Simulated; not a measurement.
# Cm2Ir4, HSE06: a self-consistent calculation at fixed positions

Program: an electronic-structure code (development build), plane waves with its own PAW datasets. The cell is a known structure type with other elements put in, at an estimated volume. It was generated, and needn't be a real material.

## Input

Lengths are in Å, energies in eV and positions fractional. Keys for the starting density, mixing and convergence are left out.

```yaml
crystal:
  lattice:
    - [0.0, 3.726012, 3.726012]
    - [3.726012, 0.0, 3.726012]
    - [3.726012, 3.726012, 0.0]
  atoms:
    - { symbol: Cm, position: [0.0, 0.0, 0.0], spin: 7.0 }
    - { symbol: Cm, position: [0.25, 0.25, 0.25], spin: 7.0 }
    - { symbol: Ir, position: [0.625, 0.625, 0.625], spin: 1.0 }
    - { symbol: Ir, position: [0.125, 0.625, 0.625], spin: 1.0 }
    - { symbol: Ir, position: [0.625, 0.625, 0.125], spin: 1.0 }
    - { symbol: Ir, position: [0.625, 0.125, 0.625], spin: 1.0 }
kpoints:
  mp_grid: { grid: [3, 3, 3], shift: [0, 0, 0] }
magnetization:
  spin_polarized: true
scf:
  occupations: { method: fermi_dirac }
hamiltonian:
  pseudopotentials: { kind: paw }
  xc: hse06
basis:
  ecutwfc: 420
```

## Result

The hybrid ran on the mesh above. Its free energy and density were then corrected to a 4×4×4 mesh, by adding the change that a PBE run showed between the two meshes.

- Free energy: -80136.2675 eV per cell, -13356.0446 eV per atom (its zero depends on the PAW datasets)
- Valence electrons: 104
- k-points at the start of the run: 4
- Spin: collinear
- Total spin moment of the cell: about 13.6 μB

Electrons near each atom are the smooth valence density's integral over a sphere (radii in Å: Cm 1.40, Ir 1.40). The spheres may overlap, only waves up to 11 Å⁻¹ are summed, and the values aren't ionic charges. The spin moments are the program's own, from other spheres that don't overlap.

| Atom | Electrons | Spin moment, μB |
|---|---|---|
| Cm 1 | 15.51 | 6.89 |
| Cm 2 | 15.51 | 6.89 |
| Ir 3 | 16.33 | -0.18 |
| Ir 4 | 16.33 | -0.18 |
| Ir 5 | 16.33 | -0.18 |
| Ir 6 | 16.33 | -0.18 |

Long-wave Fourier components of the smooth valence density, as its integral over the cell times exp(-iG·r), in electrons:

| h k l | d, Å | Re | Im |
|---|---|---|---|
| 0 0 1 | 4.302 | -5.57 | 5.57 |
| 0 1 0 | 4.302 | -5.57 | 5.57 |
| 1 0 0 | 4.302 | -5.57 | 5.57 |
| 1 1 1 | 4.302 | -5.57 | -5.57 |
| 0 1 -1 | 2.635 | 16.3 | 0.00 |
| 1 0 -1 | 2.635 | 16.3 | 0.00 |
| 1 1 2 | 2.635 | 16.3 | 0.00 |
| 1 2 1 | 2.635 | 16.3 | 0.00 |
| 1 -1 0 | 2.635 | 16.3 | 0.00 |
| 2 1 1 | 2.635 | 16.3 | 0.00 |
| 0 1 2 | 2.247 | 16.5 | 16.5 |
| 0 2 1 | 2.247 | 16.5 | 16.5 |
| 1 0 2 | 2.247 | 16.5 | 16.5 |
| 1 1 -1 | 2.247 | 16.5 | -16.5 |

This state isn't known to be the ground state. An open f shell has many self-consistent states, and a run often ends in a higher one.
